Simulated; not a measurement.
# LuNaS2, r2SCAN: a self-consistent calculation at fixed positions

Program: an electronic-structure code (development build), plane waves with its own PAW datasets. The cell is strained, with displaced atoms. It was generated, and needn't be a real material.

## Input

Lengths are in Å, energies in eV and positions fractional. Keys for the starting density, mixing and convergence are left out.

```yaml
crystal:
  lattice:
    - [3.861687, 0.048793, -0.017877]
    - [-1.888588, 3.378189, 0.028389]
    - [-0.058571, -2.230193, 6.632894]
  atoms:
    - { symbol: Lu, position: [0.434061, 0.981396, 0.461216] }
    - { symbol: Na, position: [0.979209, 0.98616, 0.971485] }
    - { symbol: S, position: [0.232179, 0.588724, 0.702624] }
    - { symbol: S, position: [0.772276, 0.50542, 0.246146] }
kpoints:
  mp_grid: { grid: [5, 6, 3], shift: [0.0, 0.5, 0.0] }
magnetization:
  spin_polarized: false
scf:
  occupations: { method: fermi_dirac }
  lower_state_search: "off"
hamiltonian:
  pseudopotentials: { kind: paw }
  xc: r2scan
basis:
  ecutwfc: 500
```

## Result

- Free energy: -18051.7980 eV per cell, -4512.9495 eV per atom (its zero depends on the PAW datasets)
- Energy extrapolated to zero smearing: -18051.7980 eV per cell
- Valence electrons: 46
- k-points at the start of the run: 45
- Spin: not polarised

Electrons near each atom are the smooth valence density's integral over a sphere (radii in Å: Lu 1.40, Na 1.40, S 1.32). The spheres may overlap, only waves up to 11 Å⁻¹ are summed, and the values aren't ionic charges.

| Atom | Electrons |
|---|---|
| Lu 1 | 22.91 |
| Na 2 | 8.29 |
| S 3 | 5.45 |
| S 4 | 5.49 |

Long-wave Fourier components of the smooth valence density, as its integral over the cell times exp(-iG·r), in electrons:

| h k l | d, Å | Re | Im |
|---|---|---|---|
| 0 0 1 | 6.645 | -15.3 | -4.18 |
| 0 1 -1 | 3.347 | -8.85 | 0.52 |
| 1 0 0 | 3.345 | -8.94 | -6.44 |
| 0 0 2 | 3.323 | 16.7 | 9.00 |
| 1 -1 0 | 3.284 | -12.7 | -5.66 |
| 0 1 0 | 3.231 | 18.9 | 4.47 |
| 1 0 -1 | 3.216 | 18.4 | 3.80 |
| 1 -1 1 | 3.139 | 17.2 | 8.42 |
| 1 0 1 | 2.802 | 23.7 | 12.7 |
| 0 1 -2 | 2.795 | 24.8 | -10.0 |
| 1 -1 -1 | 2.782 | 27.4 | 0.56 |
| 0 1 1 | 2.603 | -9.13 | -3.86 |
| 1 0 -2 | 2.588 | -8.95 | -0.51 |
| 1 -1 2 | 2.535 | -3.29 | -7.16 |

This state isn't known to be the ground state.
